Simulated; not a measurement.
# CrKP2S7, revPBE: a self-consistent calculation at fixed positions

Program: an electronic-structure code (development build), plane waves with its own PAW datasets. The cell is a slab in vacuum. It was generated, and needn't be a real material.

## Input

Lengths are in Å, energies in eV and positions fractional. Keys for the starting density, mixing and convergence are left out.

```yaml
crystal:
  lattice:
    - [6.464534, 0.0, 0.0]
    - [0.763498, -6.403429, 0.0]
    - [0.0, 0.0, 22.23100511]
  atoms:
    - { symbol: Cr, position: [0.007768, 0.460906, 0.38234889] }
    - { symbol: K, position: [0.587348, 0.818166, 0.5577613] }
    - { symbol: P, position: [0.029598, 0.283589, 0.54125624] }
    - { symbol: P, position: [0.104346, 0.901676, 0.40776114] }
    - { symbol: S, position: [0.79167, 0.422167, 0.46791248] }
    - { symbol: S, position: [0.250922, 0.163454, 0.38579314] }
    - { symbol: S, position: [0.828275, 0.846695, 0.38254033] }
    - { symbol: S, position: [0.283649, 0.439393, 0.57206734] }
    - { symbol: S, position: [0.869239, 0.267686, 0.61765112] }
    - { symbol: S, position: [0.309083, 0.662546, 0.41892633] }
    - { symbol: S, position: [0.097249, 0.9473, 0.5147902] }
kpoints:
  mp_grid: { grid: [3, 3, 1], shift: [0.5, 0.5, 0.0] }
magnetization:
  spin_polarized: false
scf:
  occupations: { method: fermi_dirac }
  lower_state_search: "off"
hamiltonian:
  pseudopotentials: { kind: paw }
  xc: revpbe
efield:
  axis: 3
  dipole_correction: true
basis:
  ecutwfc: 420
```

## Result

- Free energy: -12770.9609 eV per cell, -1160.9964 eV per atom (its zero depends on the PAW datasets)
- Energy extrapolated to zero smearing: -12770.7625 eV per cell
- Valence electrons: 75
- k-points at the start of the run: 5
- Spin: not polarised

Electrons near each atom are the smooth valence density's integral over a sphere (radii in Å: Cr 1.40, K 1.40, P 1.39, S 1.32). The spheres may overlap, only waves up to 11 Å⁻¹ are summed, and the values aren't ionic charges.

| Atom | Electrons |
|---|---|
| Cr 1 | 13.03 |
| K 2 | 7.78 |
| P 3 | 5.00 |
| P 4 | 5.59 |
| S 5 | 5.20 |
| S 6 | 5.40 |
| S 7 | 5.48 |
| S 8 | 5.22 |
| S 9 | 5.37 |
| S 10 | 5.51 |
| S 11 | 5.27 |

Long-wave Fourier components of the smooth valence density, as its integral over the cell times exp(-iG·r), in electrons:

| h k l | d, Å | Re | Im |
|---|---|---|---|
| 0 0 1 | 22.231 | -62.7 | -12.4 |
| 0 0 2 | 11.116 | 32.4 | 16.8 |
| 0 0 3 | 7.410 | 0.29 | -10.5 |
| 1 0 0 | 6.419 | 21.3 | -4.38 |
| 0 1 0 | 6.403 | -8.72 | -1.36 |
| 1 0 1 | 6.167 | -20.9 | -6.07 |
| 1 0 -1 | 6.167 | -11.9 | 13.7 |
| 0 1 1 | 6.153 | 9.99 | 3.96 |
| 0 1 -1 | 6.153 | 3.29 | -3.51 |
| 1 0 2 | 5.559 | 11.2 | 12.7 |
| 1 0 -2 | 5.559 | -1.90 | -17.1 |
| 0 0 4 | 5.558 | -21.0 | -2.75 |
| 0 1 2 | 5.549 | -6.09 | -3.69 |
| 0 1 -2 | 5.549 | 3.29 | 8.24 |

This state isn't known to be the ground state.
